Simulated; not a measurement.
# HgSnCu2S4, a composed functional +U: a self-consistent calculation at fixed positions

Program: an electronic-structure code (development build), plane waves with its own PAW datasets. The cell is disordered. It was generated, and needn't be a real material.

## Input

Lengths are in Å, energies in eV and positions fractional. Keys for the starting density, mixing and convergence are left out.

```yaml
crystal:
  lattice:
    - [5.386916, 1.706667, 0.098848]
    - [0.867514, 6.339655, 0.07909]
    - [-0.803884, 0.214379, 5.42752]
  atoms:
    - { symbol: Hg, position: [0.547975, 0.635952, 0.214205] }
    - { symbol: Sn, position: [0.16752, 0.873821, 0.648397] }
    - { symbol: Cu, position: [0.586233, 0.008655, 0.514649] }
    - { symbol: Cu, position: [0.880518, 0.110545, 0.142397] }
    - { symbol: S, position: [0.551797, 0.406661, 0.736923] }
    - { symbol: S, position: [0.084089, 0.479202, 0.461842] }
    - { symbol: S, position: [0.941265, 0.680164, 0.97457] }
    - { symbol: S, position: [0.214042, 0.243418, 0.897263] }
kpoints:
  mp_grid: { grid: [4, 3, 4], shift: [0.0, 0.5, 0.5] }
magnetization:
  spin_polarized: false
scf:
  occupations: { method: gaussian, width: 0.0362 }
  lower_state_search: "off"
hamiltonian:
  pseudopotentials: { kind: paw }
  xc: { exchange: r2scan, correlation: pbe }
  hubbard:
    projectors: all-electron-ortho-atomic
    sites: [{ species: Cu, l: d, u_eff: 4.35 }]
basis:
  ecutwfc: 500
```

## Result

- Free energy: -36742.6660 eV per cell, -4592.8333 eV per atom (its zero depends on the PAW datasets)
- Energy extrapolated to zero smearing: -36742.6648 eV per cell
- Valence electrons: 96
- k-points at the start of the run: 24
- Spin: not polarised

Electrons near each atom are the smooth valence density's integral over a sphere (radii in Å: Hg 1.40, Sn 1.40, Cu 1.40, S 1.32). The spheres may overlap, only waves up to 11 Å⁻¹ are summed, and the values aren't ionic charges.

| Atom | Electrons |
|---|---|
| Hg 1 | 18.43 |
| Sn 2 | 11.95 |
| Cu 3 | 18.00 |
| Cu 4 | 18.01 |
| S 5 | 5.05 |
| S 6 | 5.00 |
| S 7 | 5.07 |
| S 8 | 5.02 |

Eigenvalues of the Hubbard occupation matrices (for one spin):

- Cu 3 3d: 0.98 0.99 0.99 1.00 1.00
- Cu 4 3d: 0.98 0.98 0.99 0.99 1.00

Long-wave Fourier components of the smooth valence density, as its integral over the cell times exp(-iG·r), in electrons:

| h k l | d, Å | Re | Im |
|---|---|---|---|
| 0 1 0 | 5.760 | 17.1 | 5.53 |
| 0 0 1 | 5.436 | -5.99 | -12.3 |
| 1 0 0 | 5.058 | -7.76 | 12.3 |
| 1 1 0 | 5.040 | 13.0 | -2.74 |
| 0 1 1 | 4.138 | -11.1 | -1.56 |
| 1 0 -1 | 3.986 | -2.99 | 0.65 |
| 1 1 -1 | 3.812 | 28.1 | 0.67 |
| 0 1 -1 | 3.792 | -12.9 | -10.6 |
| 1 1 1 | 3.590 | 5.12 | -19.5 |
| 1 0 1 | 3.473 | 33.6 | 8.10 |
| 1 -1 0 | 3.177 | -0.32 | 17.7 |
| 1 2 0 | 3.163 | 11.9 | 13.4 |
| 1 -1 -1 | 2.919 | -4.53 | 16.0 |
| 0 2 0 | 2.880 | 14.3 | -19.1 |

This state isn't known to be the ground state.
